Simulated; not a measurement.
# Te4Ag2Sb2, PBE: a self-consistent calculation at fixed positions

Program: an electronic-structure code (development build), plane waves with its own PAW datasets. The cell is strained, with displaced atoms. It was generated, and needn't be a real material.

## Input

Lengths are in Å, energies in eV and positions fractional. Keys for the starting density, mixing and convergence are left out.

```yaml
crystal:
  lattice:
    - [6.306375, 3.769891, -0.006241]
    - [-2.088199, 3.74577, -0.034498]
    - [-2.07209, 1.192839, 6.996503]
  atoms:
    - { symbol: Te, position: [0.137425, 0.70732, 0.755095] }
    - { symbol: Te, position: [0.64859, 0.06342, 0.755809] }
    - { symbol: Te, position: [0.372803, 0.842439, 0.277275] }
    - { symbol: Te, position: [0.888807, 0.406753, 0.266399] }
    - { symbol: Ag, position: [0.224961, 0.326851, 0.48942] }
    - { symbol: Ag, position: [0.701311, 0.680609, 0.495138] }
    - { symbol: Sb, position: [0.021116, 0.996703, 0.057175] }
    - { symbol: Sb, position: [0.520733, 0.350656, 0.012834] }
kpoints:
  mp_grid: { grid: [3, 5, 3], shift: [0.0, 0.0, 0.0] }
magnetization:
  spin_polarized: false
scf:
  occupations: { method: fermi_dirac }
  lower_state_search: "off"
hamiltonian:
  pseudopotentials: { kind: paw }
  xc: pbe
basis:
  ecutwfc: 420
```

## Result

- Free energy: -56069.1447 eV per cell, -7008.6431 eV per atom (its zero depends on the PAW datasets)
- Energy extrapolated to zero smearing: -56069.1099 eV per cell
- Valence electrons: 132
- k-points at the start of the run: 23
- Spin: not polarised

Electrons near each atom are the smooth valence density's integral over a sphere (radii in Å: Te 1.40, Ag 1.40, Sb 1.40). The spheres may overlap, only waves up to 11 Å⁻¹ are summed, and the values aren't ionic charges.

| Atom | Electrons |
|---|---|
| Te 1 | 14.03 |
| Te 2 | 14.10 |
| Te 3 | 14.22 |
| Te 4 | 14.17 |
| Ag 5 | 18.04 |
| Ag 6 | 18.05 |
| Sb 7 | 13.02 |
| Sb 8 | 12.96 |

Long-wave Fourier components of the smooth valence density, as the integral over the cell of the density times exp(-iG·r), in electrons:

| h k l | d, Å | Re | Im |
|---|---|---|---|
| 1 0 0 | 7.233 | -0.77 | -1.10 |
| 0 0 1 | 7.012 | -12.1 | -7.06 |
| 1 0 -1 | 5.537 | 4.70 | 5.00 |
| 1 0 1 | 4.648 | -0.29 | -1.96 |
| 0 1 0 | 4.117 | -4.61 | 1.84 |
| 0 1 1 | 4.081 | 12.6 | -1.21 |
| 1 1 0 | 3.703 | -4.05 | -0.43 |
| 2 0 0 | 3.616 | -8.83 | -17.3 |
| 1 -1 -1 | 3.592 | -8.04 | -13.9 |
| 1 1 1 | 3.517 | 0.31 | 15.9 |
| 0 0 2 | 3.506 | 3.38 | 1.85 |
| 2 0 -1 | 3.468 | 3.01 | 12.9 |
| 1 -1 0 | 3.466 | -0.09 | -1.89 |
| 1 0 -2 | 3.394 | -7.13 | 5.50 |

This state isn't known to be the ground state.
